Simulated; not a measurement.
# CrAsO4, PBE +U: a self-consistent calculation at fixed positions

Program: an electronic-structure code (development build), plane waves with its own PAW datasets. The cell is a known structure type with other elements put in, then strained and with its atoms displaced. It was generated, and needn't be a real material.

## Input

Lengths are in Å, energies in eV and positions fractional. Keys for the starting density, mixing and convergence are left out.

```yaml
crystal:
  lattice:
    - [-2.4121, 2.393431, 3.239726]
    - [2.390171, -2.399748, 3.228205]
    - [2.401949, 2.389597, -3.244387]
  atoms:
    - { symbol: Cr, position: [0.997724, 0.02245, 0.02698] }
    - { symbol: As, position: [0.251971, 0.747072, 0.502592] }
    - { symbol: O, position: [0.388569, 0.358737, 0.51397] }
    - { symbol: O, position: [0.623653, 0.148061, 0.013596] }
    - { symbol: O, position: [0.852298, 0.906063, 0.507215] }
    - { symbol: O, position: [0.091664, 0.576573, 0.918848] }
kpoints:
  mp_grid: { grid: [5, 5, 5], shift: [0.5, 0.5, 0.5] }
magnetization:
  spin_polarized: true
scf:
  occupations: { method: fermi_dirac }
hamiltonian:
  pseudopotentials: { kind: paw }
  xc: pbe
  hubbard:
    projectors: all-electron-ortho-atomic
    sites: [{ species: Cr, l: d, u_eff: 6.1 }]
basis:
  ecutwfc: 420
```

## Result

- Free energy: -10493.4151 eV per cell, -1748.9025 eV per atom (its zero depends on the PAW datasets)
- Energy extrapolated to zero smearing: -10493.3760 eV per cell
- Valence electrons: 53
- k-points at the start of the run: 63
- Spin: collinear
- Total spin moment of the cell: about 2.7 μB

Electrons near each atom are the smooth valence density's integral over a sphere (radii in Å: Cr 1.40, As 1.40, O 0.95). The spheres may overlap, only waves up to 11 Å⁻¹ are summed, and the values aren't ionic charges. The spin moments are the program's own, from other spheres that don't overlap.

| Atom | Electrons | Spin moment, μB |
|---|---|---|
| Cr 1 | 14.04 | 2.33 |
| As 2 | 14.17 | 0.02 |
| O 3 | 5.59 | -0.11 |
| O 4 | 5.61 | -0.05 |
| O 5 | 5.50 | -0.13 |
| O 6 | 5.45 | -0.10 |

Eigenvalues of the Hubbard occupation matrices (spin up; spin down):

- Cr 1 3d: 0.34 0.39 0.92 0.97 0.98; 0.07 0.08 0.12 0.16 0.22

Long-wave Fourier components of the smooth valence density, as its integral over the cell times exp(-iG·r), in electrons:

| h k l | d, Å | Re | Im |
|---|---|---|---|
| 1 0 -1 | 3.863 | 9.45 | 11.2 |
| 0 1 -1 | 3.849 | 10.2 | -9.26 |
| 1 0 0 | 3.842 | 10.1 | -9.45 |
| 0 1 0 | 3.838 | 9.68 | 6.85 |
| 1 -1 0 | 3.393 | -0.98 | 2.26 |
| 0 0 1 | 3.378 | -1.22 | 1.02 |
| 1 1 -1 | 3.234 | 0.03 | 0.17 |
| 1 -1 -1 | 2.396 | 2.07 | 2.61 |
| 1 -1 1 | 2.392 | 2.13 | -2.26 |
| 2 0 -1 | 2.345 | 16.9 | -12.7 |
| 1 1 -2 | 2.343 | 16.7 | 15.8 |
| 0 2 -1 | 2.337 | 15.4 | -14.4 |
| 1 1 0 | 2.329 | 14.8 | 12.9 |
| 2 -1 -1 | 2.040 | 9.23 | -5.20 |

This state isn't known to be the ground state.
